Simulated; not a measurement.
# Mo2O12Ti2Sr4, PBE +U: a self-consistent calculation at fixed positions

Program: an electronic-structure code (development build), plane waves with its own PAW datasets. The cell is a known structure type with other elements put in, at an estimated volume. It was generated, and needn't be a real material.

## Input

Lengths are in Å, energies in eV and positions fractional. Keys for the starting density, mixing and convergence are left out.

```yaml
crystal:
  lattice:
    - [0.0, 3.97584408, 3.97584408]
    - [3.97584408, 0.0, 3.97584408]
    - [7.95168816, 7.95168816, 0.0]
  atoms:
    - { symbol: Mo, position: [0.0, 0.0, 0.0], spin: 0.0 }
    - { symbol: Mo, position: [0.0, 0.0, 0.5], spin: 3.0 }
    - { symbol: O, position: [0.75, 0.25, 0.125] }
    - { symbol: O, position: [0.75, 0.25, 0.625] }
    - { symbol: O, position: [0.25, 0.75, 0.125] }
    - { symbol: O, position: [0.25, 0.75, 0.625] }
    - { symbol: O, position: [0.25, 0.75, 0.375] }
    - { symbol: O, position: [0.25, 0.75, 0.875] }
    - { symbol: O, position: [0.75, 0.25, 0.375] }
    - { symbol: O, position: [0.75, 0.25, 0.875] }
    - { symbol: O, position: [0.25, 0.25, 0.375] }
    - { symbol: O, position: [0.25, 0.25, 0.875] }
    - { symbol: O, position: [0.75, 0.75, 0.125] }
    - { symbol: O, position: [0.75, 0.75, 0.625] }
    - { symbol: Ti, position: [0.5, 0.5, 0.25], spin: -2.0 }
    - { symbol: Ti, position: [0.5, 0.5, 0.75], spin: -2.0 }
    - { symbol: Sr, position: [0.25, 0.25, 0.125] }
    - { symbol: Sr, position: [0.25, 0.25, 0.625] }
    - { symbol: Sr, position: [0.75, 0.75, 0.375] }
    - { symbol: Sr, position: [0.75, 0.75, 0.875] }
kpoints:
  mp_grid: { grid: [4, 4, 2], shift: [0.0, 0.0, 0.0] }
magnetization:
  spin_polarized: true
scf:
  occupations: { method: fermi_dirac }
  lower_state_search: "off"
hamiltonian:
  pseudopotentials: { kind: paw }
  xc: pbe
  hubbard:
    projectors: all-electron-ortho-atomic
    sites:
      - { species: Ti, l: d, u_eff: 1.07 }
      - { species: O, l: p, u_eff: 5.63 }
basis:
  ecutwfc: 420
```

## Result

- Free energy: -35896.4919 eV per cell, -1794.8246 eV per atom (its zero depends on the PAW datasets)
- Valence electrons: 164
- Spin: collinear
- Total spin moment of the cell: about 0.0 μB

Electrons near each atom are the smooth valence density's integral over a sphere (radii in Å: Mo 1.40, O 0.95, Ti 1.40, Sr 1.40). The spheres may overlap, only waves up to 11 Å⁻¹ are summed, and the values aren't ionic charges. The spin moments are the program's own, from other spheres that don't overlap.

| Atom | Electrons | Spin moment, μB |
|---|---|---|
| Mo 1 | 13.22 | -0.76 |
| Mo 2 | 13.22 | 0.76 |
| O 3 | 5.81 | -0.01 |
| O 4 | 5.81 | 0.01 |
| O 5 | 5.81 | -0.01 |
| O 6 | 5.81 | 0.01 |
| O 7 | 5.81 | 0.01 |
| O 8 | 5.81 | -0.01 |
| O 9 | 5.81 | 0.01 |
| O 10 | 5.81 | -0.01 |
| O 11 | 5.81 | 0.01 |
| O 12 | 5.81 | -0.01 |
| O 13 | 5.81 | -0.01 |
| O 14 | 5.81 | 0.01 |
| Ti 15 | 11.66 | 0.00 |
| Ti 16 | 11.66 | 0.00 |
| Sr 17 | 8.00 | 0.00 |
| Sr 18 | 8.00 | 0.00 |
| Sr 19 | 8.00 | 0.00 |
| Sr 20 | 8.00 | 0.00 |

Long-wave Fourier components of the smooth valence density, as its integral over the cell times exp(-iG·r), in electrons:

| h k l | d, Å | Re | Im |
|---|---|---|---|
| 0 0 2 | 4.591 | 2.24 | 0.00 |
| 0 1 0 | 4.591 | 2.24 | 0.00 |
| 1 0 0 | 4.591 | 2.24 | 0.00 |
| 1 1 2 | 4.591 | 2.24 | 0.00 |
| 0 1 2 | 3.976 | 32.4 | 0.00 |
| 1 0 2 | 3.976 | 32.4 | 0.00 |
| 1 1 0 | 3.976 | 32.4 | 0.00 |
| 1 2 2 | 2.811 | 27.0 | 0.00 |
| 2 1 2 | 2.811 | 27.0 | 0.00 |
| 0 1 -2 | 2.811 | 27.0 | 0.00 |
| 1 0 -2 | 2.811 | 27.0 | 0.00 |
| 1 1 4 | 2.811 | 27.0 | 0.00 |
| 1 -1 0 | 2.811 | 27.0 | 0.00 |
| 0 1 4 | 2.397 | -0.07 | 0.00 |

This state isn't known to be the ground state.
